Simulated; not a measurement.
# Cs2MoCl5Ru, PBE: a self-consistent calculation at fixed positions

Program: an electronic-structure code (development build), plane waves with its own PAW datasets. The cell is a crystal's, with a point defect. It was generated, and needn't be a real material.

## Input

Lengths are in Å, energies in eV and positions fractional. Keys for the starting density, mixing and convergence are left out.

```yaml
crystal:
  lattice:
    - [0.073615, 5.095155, 5.236681]
    - [5.199427, 0.080707, 5.229589]
    - [5.2067, 5.095336, 0.073434]
  atoms:
    - { symbol: Cs, position: [0.262154, 0.261498, 0.236933] }
    - { symbol: Cs, position: [0.722851, 0.772651, 0.736877] }
    - { symbol: Mo, position: [0.984558, 0.015109, 0.002044] }
    - { symbol: Cl, position: [0.226612, 0.780942, 0.23753] }
    - { symbol: Cl, position: [0.22842, 0.784723, 0.753763] }
    - { symbol: Ru, position: [0.753438, 0.253228, 0.752879] }
    - { symbol: Cl, position: [0.778171, 0.239618, 0.226907] }
    - { symbol: Cl, position: [0.226074, 0.244332, 0.768137] }
    - { symbol: Cl, position: [0.782275, 0.764966, 0.230833] }
kpoints:
  mp_grid: { grid: [3, 3, 3], shift: [0.0, 0.0, 0.5] }
magnetization:
  spin_polarized: false
scf:
  occupations: { method: fermi_dirac }
  lower_state_search: "off"
hamiltonian:
  pseudopotentials: { kind: paw }
  xc: pbe
total_charge: -2
basis:
  ecutwfc: 420
```

## Result

- Free energy: -27567.7921 eV per cell, -3063.0880 eV per atom (its zero depends on the PAW datasets)
- Energy extrapolated to zero smearing: -27567.6856 eV per cell
- Valence electrons: 85
- k-points at the start of the run: 14
- Spin: not polarised

Electrons near each atom are the smooth valence density's integral over a sphere (radii in Å: Cs 1.40, Mo 1.40, Cl 1.28, Ru 1.40). The spheres may overlap, only waves up to 11 Å⁻¹ are summed, and the values aren't ionic charges.

| Atom | Electrons |
|---|---|
| Cs 1 | 6.74 |
| Cs 2 | 6.74 |
| Mo 3 | 12.92 |
| Cl 4 | 6.32 |
| Cl 5 | 6.29 |
| Ru 6 | 15.00 |
| Cl 7 | 6.35 |
| Cl 8 | 6.30 |
| Cl 9 | 6.33 |

Long-wave Fourier components of the smooth valence density, as its integral over the cell times exp(-iG·r), in electrons:

| h k l | d, Å | Re | Im |
|---|---|---|---|
| 1 1 1 | 6.021 | 16.4 | 7.97 |
| 0 0 1 | 5.908 | 14.9 | 8.14 |
| 1 0 0 | 5.907 | 15.2 | 9.16 |
| 0 1 0 | 5.895 | 15.5 | -9.58 |
| 1 1 0 | 5.196 | 18.7 | -0.57 |
| 0 1 1 | 5.165 | 18.5 | -2.22 |
| 1 0 1 | 5.054 | 2.82 | -0.89 |
| 1 2 1 | 3.687 | 15.6 | -1.62 |
| 2 1 1 | 3.651 | 1.83 | 1.89 |
| 1 1 2 | 3.641 | 1.65 | 0.64 |
| 1 0 -1 | 3.640 | 15.7 | 1.99 |
| 0 1 -1 | 3.595 | 1.51 | -2.22 |
| 1 -1 0 | 3.584 | 1.67 | 1.29 |
| 2 2 1 | 3.153 | 5.71 | 6.41 |

This state isn't known to be the ground state.
